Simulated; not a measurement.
# U6Si2, r2SCAN +U: a self-consistent calculation at fixed positions

Program: an electronic-structure code (development build), plane waves with its own PAW datasets. The cell matches entry 2106537 of the Crystallography Open Database, at 1.000 times its volume per atom.

## Input

Lengths are in Å, energies in eV and positions fractional. Keys for the starting density, mixing and convergence are left out.

```yaml
crystal:
  lattice:
    - [-3.0165, 3.0165, 4.345]
    - [3.0165, -3.0165, 4.345]
    - [3.0165, 3.0165, -4.345]
  atoms:
    - { symbol: U, position: [0.726, 0.226, 0.952], spin: 2.0 }
    - { symbol: U, position: [0.226, 0.274, 0.5], spin: 2.0 }
    - { symbol: U, position: [0.274, 0.774, 0.048], spin: 2.0 }
    - { symbol: U, position: [0.774, 0.726, 0.5], spin: 2.0 }
    - { symbol: U, position: [0.75, 0.25, 0.5], spin: 2.0 }
    - { symbol: U, position: [0.25, 0.75, 0.5], spin: 2.0 }
    - { symbol: Si, position: [0.25, 0.25, 0.0] }
    - { symbol: Si, position: [0.75, 0.75, 0.0] }
kpoints:
  mp_grid: { grid: [4, 4, 4], shift: [0.0, 0.0, 0.0] }
magnetization:
  spin_polarized: true
scf:
  occupations: { method: fermi_dirac }
hamiltonian:
  pseudopotentials: { kind: paw }
  xc: r2scan
  hubbard:
    projectors: atomic
    sites: [{ species: U, l: f, u: 6.35, j: 0.69 }]
basis:
  ecutwfc: 500
```

## Result

- Free energy: -85858.8557 eV per cell, -10732.3570 eV per atom (its zero depends on the PAW datasets)
- Energy extrapolated to zero smearing: -85858.7696 eV per cell
- Valence electrons: 92
- k-points at the start of the run: 36 (the crystal's symmetry wasn't imposed)
- Spin: collinear
- Total spin moment of the cell: about -5.7 μB

Electrons near each atom are the smooth valence density's integral over a sphere (radii in Å: U 1.40, Si 1.40). The spheres may overlap, only waves up to 11 Å⁻¹ are summed, and the values aren't ionic charges. The spin moments are the program's own, from other spheres that don't overlap.

| Atom | Electrons | Spin moment, μB |
|---|---|---|
| U 1 | 11.48 | -2.64 |
| U 2 | 11.49 | -2.64 |
| U 3 | 11.48 | -2.64 |
| U 4 | 11.49 | -2.64 |
| U 5 | 11.51 | 2.65 |
| U 6 | 11.51 | 2.65 |
| Si 7 | 3.62 | 0.06 |
| Si 8 | 3.62 | 0.06 |

Long-wave Fourier components of the smooth valence density, as the integral over the cell of the density times exp(-iG·r), in electrons:

| h k l | d, Å | Re | Im |
|---|---|---|---|
| 1 1 -1 | 4.345 | 13.1 | 0.00 |
| 0 0 1 | 4.266 | -13.8 | 0.00 |
| 1 -1 0 | 4.266 | -13.8 | 0.00 |
| 0 2 -1 | 3.044 | 8.45 | 0.00 |
| 1 1 0 | 3.044 | 8.50 | 0.00 |
| 1 1 -2 | 3.044 | 8.50 | 0.00 |
| 2 0 -1 | 3.044 | 8.47 | 0.00 |
| 1 -1 1 | 3.017 | -7.84 | 0.00 |
| 1 -1 -1 | 3.017 | -7.84 | 0.00 |
| 1 2 -2 | 2.611 | -0.02 | 0.00 |
| 1 2 -1 | 2.611 | 0.02 | 0.00 |
| 2 -1 -1 | 2.577 | -4.90 | 0.00 |
| 0 1 1 | 2.577 | 4.91 | 0.00 |
| 0 1 -2 | 2.577 | -4.91 | 0.00 |

This state isn't known to be the ground state. An open f shell has many self-consistent states, and a run often ends in a higher one.
